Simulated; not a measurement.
# Ce2Cs2Ge2, r2SCAN: a self-consistent calculation at fixed positions

Program: an electronic-structure code (development build), plane waves with its own PAW datasets. The cell is a known structure type with other elements put in, at an estimated volume. It was generated, and needn't be a real material.

## Input

Lengths are in Å, energies in eV and positions fractional. Keys for the starting density, mixing and convergence are left out.

```yaml
crystal:
  lattice:
    - [2.535428, 4.391488, 0.0]
    - [-2.535428, 4.391488, 0.0]
    - [0.0, 0.0, 8.604454]
  atoms:
    - { symbol: Ce, position: [0.0, 0.0, 0.25] }
    - { symbol: Ce, position: [0.0, 0.0, 0.75] }
    - { symbol: Cs, position: [0.3333, 0.3334, 0.0052] }
    - { symbol: Cs, position: [0.6666, 0.6667, 0.5052] }
    - { symbol: Ge, position: [0.3333, 0.3334, 0.4547] }
    - { symbol: Ge, position: [0.6666, 0.6667, 0.9547] }
kpoints:
  mp_grid: { grid: [4, 4, 2], shift: [0.0, 0.0, 0.5] }
magnetization:
  spin_polarized: false
scf:
  occupations: { method: fermi_dirac, width: 0.0195 }
hamiltonian:
  pseudopotentials: { kind: paw }
  xc: r2scan
basis:
  ecutwfc: 500
```

## Result

- Free energy: -33153.1005 eV per cell, -5525.5167 eV per atom (its zero depends on the PAW datasets)
- Energy extrapolated to zero smearing: -33153.0811 eV per cell
- Valence electrons: 70
- k-points at the start of the run: 16 (the crystal's symmetry wasn't imposed)
- Spin: not polarised

Electrons near each atom are the smooth valence density's integral over a sphere (radii in Å: Ce 1.40, Cs 1.40, Ge 1.40). The spheres may overlap, only waves up to 11 Å⁻¹ are summed, and the values aren't ionic charges.

| Atom | Electrons |
|---|---|
| Ce 1 | 9.20 |
| Ce 2 | 9.20 |
| Cs 3 | 6.81 |
| Cs 4 | 6.81 |
| Ge 5 | 12.90 |
| Ge 6 | 12.90 |

Long-wave Fourier components of the smooth valence density, as its integral over the cell times exp(-iG·r), in electrons:

| h k l | d, Å | Re | Im |
|---|---|---|---|
| 0 1 0 | 4.391 | -2.20 | 0.01 |
| 1 0 0 | 4.391 | -2.20 | -0.01 |
| 1 1 0 | 4.391 | -2.19 | 0.00 |
| 0 0 2 | 4.302 | 15.6 | 11.9 |
| 0 1 1 | 3.912 | -5.71 | 10.8 |
| 0 1 -1 | 3.912 | 5.71 | 10.8 |
| 1 0 1 | 3.912 | -5.71 | 10.8 |
| 1 0 -1 | 3.912 | 5.71 | 10.8 |
| 1 1 1 | 3.912 | 5.71 | -10.8 |
| 1 1 -1 | 3.912 | -5.71 | -10.8 |
| 0 1 2 | 3.073 | -20.7 | -5.03 |
| 0 1 -2 | 3.073 | -20.7 | 5.04 |
| 1 0 2 | 3.073 | -20.7 | -5.04 |
| 1 0 -2 | 3.073 | -20.7 | 5.03 |

This state isn't known to be the ground state.
